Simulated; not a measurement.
# ZnP2K4, PBE: a self-consistent calculation at fixed positions

Program: an electronic-structure code (development build), plane waves with its own PAW datasets. The cell is strained, with displaced atoms. It was generated, and needn't be a real material.

## Input

Lengths are in Å, energies in eV and positions fractional. Keys for the starting density, mixing and convergence are left out.

```yaml
crystal:
  lattice:
    - [5.901427, 0.135569, -0.167637]
    - [-2.833307, 4.82524, -0.056826]
    - [-0.335773, -3.511475, 8.517995]
  atoms:
    - { symbol: Zn, position: [0.003252, 0.000358, 0.005117] }
    - { symbol: P, position: [0.095011, 0.166316, 0.254784] }
    - { symbol: P, position: [0.920865, 0.8194, 0.743188] }
    - { symbol: K, position: [0.397874, 0.776513, 0.167044] }
    - { symbol: K, position: [0.603916, 0.226295, 0.833674] }
    - { symbol: K, position: [0.215094, 0.421329, 0.625843] }
    - { symbol: K, position: [0.785517, 0.576412, 0.374321] }
kpoints:
  mp_grid: { grid: [4, 4, 2], shift: [0.5, 0.0, 0.0] }
magnetization:
  spin_polarized: false
scf:
  occupations: { method: fermi_dirac }
  lower_state_search: "off"
hamiltonian:
  pseudopotentials: { kind: paw }
  xc: pbe
basis:
  ecutwfc: 420
```

## Result

- Free energy: -10984.2489 eV per cell, -1569.1784 eV per atom (its zero depends on the PAW datasets)
- Energy extrapolated to zero smearing: -10984.2483 eV per cell
- Valence electrons: 58
- k-points at the start of the run: 16
- Spin: not polarised

Electrons near each atom are the smooth valence density's integral over a sphere (radii in Å: Zn 1.40, P 1.39, K 1.40). The spheres may overlap, only waves up to 11 Å⁻¹ are summed, and the values aren't ionic charges.

| Atom | Electrons |
|---|---|
| Zn 1 | 11.60 |
| P 2 | 4.52 |
| P 3 | 4.42 |
| K 4 | 7.83 |
| K 5 | 7.83 |
| K 6 | 7.84 |
| K 7 | 7.84 |

Long-wave Fourier components of the smooth valence density, as its integral over the cell times exp(-iG·r), in electrons:

| h k l | d, Å | Re | Im |
|---|---|---|---|
| 0 0 1 | 8.403 | 7.68 | -0.36 |
| 1 0 0 | 4.965 | 8.81 | -0.48 |
| 1 0 -1 | 4.902 | 3.95 | -0.07 |
| 1 -1 0 | 4.872 | 10.3 | -0.85 |
| 0 1 -1 | 4.845 | 10.0 | 0.65 |
| 1 -1 1 | 4.575 | 4.98 | -0.70 |
| 0 1 0 | 4.469 | 3.52 | 0.01 |
| 0 0 2 | 4.202 | -3.43 | -0.69 |
| 0 1 -2 | 3.970 | 0.70 | 0.60 |
| 1 -1 -1 | 3.928 | 0.61 | 0.35 |
| 1 0 1 | 3.839 | 1.62 | -0.30 |
| 1 0 -2 | 3.753 | 27.1 | 0.69 |
| 1 -1 2 | 3.498 | 26.7 | -0.54 |
| 0 1 1 | 3.413 | 26.0 | -0.57 |

This state isn't known to be the ground state.
